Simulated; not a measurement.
# Zn2W2O8, PBE with spin-orbit coupling: a self-consistent calculation at fixed positions

Program: an electronic-structure code (development build), plane waves with its own PAW datasets. The cell is strained, with displaced atoms. It was generated, and needn't be a real material.

## Input

Lengths are in Å, energies in eV and positions fractional. Keys for the starting density, mixing and convergence are left out.

```yaml
crystal:
  lattice:
    - [4.65009125, 0.00431728, -0.0049311]
    - [0.00526231, 5.57459373, -0.04078009]
    - [-0.05906821, -0.03517228, 4.73525226]
  atoms:
    - { symbol: Zn, position: [0.50150649, 0.69037247, 0.24826528] }
    - { symbol: Zn, position: [0.50251719, 0.31309779, 0.75055633] }
    - { symbol: W, position: [0.00553501, 0.18087426, 0.24503537] }
    - { symbol: W, position: [0.0007882, 0.82810762, 0.75218145] }
    - { symbol: O, position: [0.23433709, 0.36234847, 0.39131253] }
    - { symbol: O, position: [0.74478734, 0.35573308, 0.1146686] }
    - { symbol: O, position: [0.75656021, 0.64025472, 0.61316088] }
    - { symbol: O, position: [0.24779431, 0.64319251, 0.8965658] }
    - { symbol: O, position: [0.20728327, 0.89382334, 0.48570258] }
    - { symbol: O, position: [0.79945634, 0.89486494, 0.01114825] }
    - { symbol: O, position: [0.80284983, 0.10548239, 0.5121441] }
    - { symbol: O, position: [0.1916196, 0.10759053, 0.97861203] }
kpoints:
  mp_grid: { grid: [4, 3, 4], shift: [0.5, 0.5, 0.0] }
magnetization:
  noncollinear: true
  spin_orbit: true
scf:
  occupations: { method: fermi_dirac }
hamiltonian:
  pseudopotentials: { kind: paw_fr }
  xc: pbe
basis:
  ecutwfc: 420
```

## Result

- Free energy: -31988.6284 eV per cell, -2665.7190 eV per atom (its zero depends on the PAW datasets)
- Energy extrapolated to zero smearing: -31988.6284 eV per cell
- Valence electrons: 100
- k-points at the start of the run: 24
- Spin: spinor wavefunctions, with every site's spin moment under 0.01 μB

Electrons near each atom are the smooth valence density's integral over a sphere (radii in Å: Zn 1.40, W 1.40, O 0.95). The spheres may overlap, only waves up to 11 Å⁻¹ are summed, and the values aren't ionic charges.

| Atom | Electrons |
|---|---|
| Zn 1 | 11.29 |
| Zn 2 | 11.23 |
| W 3 | 16.56 |
| W 4 | 16.33 |
| O 5 | 6.05 |
| O 6 | 5.97 |
| O 7 | 5.96 |
| O 8 | 5.94 |
| O 9 | 6.10 |
| O 10 | 6.20 |
| O 11 | 6.10 |
| O 12 | 6.22 |

Long-wave Fourier components of the smooth valence density, as its integral over the cell times exp(-iG·r), in electrons:

| h k l | d, Å | Re | Im |
|---|---|---|---|
| 0 1 0 | 5.574 | 5.44 | -0.18 |
| 0 0 1 | 4.735 | 0.63 | 0.10 |
| 1 0 0 | 4.650 | 7.76 | -0.10 |
| 0 1 -1 | 3.635 | 7.41 | -0.50 |
| 0 1 1 | 3.583 | -6.91 | 0.61 |
| 1 1 0 | 3.574 | 18.9 | -0.78 |
| 1 -1 0 | 3.568 | 18.7 | 0.60 |
| 1 0 -1 | 3.340 | 0.20 | -0.06 |
| 1 0 1 | 3.295 | -0.22 | 0.16 |
| 1 1 -1 | 2.880 | 28.1 | -0.20 |
| 1 -1 -1 | 2.851 | -26.8 | -0.59 |
| 1 -1 1 | 2.848 | 28.0 | 0.81 |
| 1 1 1 | 2.825 | -25.9 | 0.89 |
| 0 2 0 | 2.787 | -19.1 | 0.68 |

This state isn't known to be the ground state.
